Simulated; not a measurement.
# NdSn3, a composed functional: a self-consistent calculation at fixed positions

Program: an electronic-structure code (development build), plane waves with its own PAW datasets. The cell is strained, with displaced atoms. It was generated, and needn't be a real material.

## Input

Lengths are in Å, energies in eV and positions fractional. Keys for the starting density, mixing and convergence are left out.

```yaml
crystal:
  lattice:
    - [4.718002, -0.070322, -0.056056]
    - [-0.070322, 4.688883, 0.049687]
    - [-0.056056, 0.049687, 4.706652]
  atoms:
    - { symbol: Nd, position: [0.994328, 0.97327, 0.909072] }
    - { symbol: Sn, position: [0.020965, 0.532576, 0.486782] }
    - { symbol: Sn, position: [0.458223, 0.037328, 0.47054] }
    - { symbol: Sn, position: [0.526756, 0.435735, 0.995712] }
kpoints:
  mp_grid: { grid: [4, 4, 4], shift: [0.0, 0.0, 0.5] }
magnetization:
  spin_polarized: false
scf:
  occupations: { method: fermi_dirac, width: 0.0468 }
  lower_state_search: standard
hamiltonian:
  pseudopotentials: { kind: paw }
  xc: { exchange: r2scan, correlation: pbesol }
basis:
  ecutwfc: 500
```

## Result

- Free energy: -25497.5326 eV per cell, -6374.3831 eV per atom (its zero depends on the PAW datasets)
- Energy extrapolated to zero smearing: -25497.4932 eV per cell
- Valence electrons: 56
- k-points at the start of the run: 32
- Spin: not polarised

Electrons near each atom are the smooth valence density's integral over a sphere (radii in Å: Nd 1.40, Sn 1.40). The spheres may overlap, only waves up to 11 Å⁻¹ are summed, and the values aren't ionic charges.

| Atom | Electrons |
|---|---|
| Nd 1 | 11.64 |
| Sn 2 | 12.28 |
| Sn 3 | 12.31 |
| Sn 4 | 12.28 |

Long-wave Fourier components of the smooth valence density, as the integral over the cell of the density times exp(-iG·r), in electrons:

| h k l | d, Å | Re | Im |
|---|---|---|---|
| 1 0 0 | 4.715 | -0.57 | -2.08 |
| 0 0 1 | 4.705 | -2.38 | 2.80 |
| 0 1 0 | 4.687 | -0.35 | -2.92 |
| 1 -1 0 | 3.374 | -1.91 | -10.8 |
| 1 0 -1 | 3.370 | -2.27 | 0.49 |
| 0 1 1 | 3.355 | -2.80 | 0.67 |
| 1 0 1 | 3.292 | -3.67 | 9.66 |
| 0 1 -1 | 3.287 | -1.20 | -5.03 |
| 1 1 0 | 3.276 | -1.50 | 6.16 |
| 1 -1 -1 | 2.784 | 25.6 | -5.87 |
| 1 -1 1 | 2.702 | 24.5 | 4.37 |
| 1 1 -1 | 2.691 | 26.4 | -4.65 |
| 1 1 1 | 2.686 | 25.4 | 5.55 |
| 2 0 0 | 2.358 | 22.2 | -0.27 |

This state isn't known to be the ground state. Spin polarisation was switched off, and a magnetic state may lie much lower.
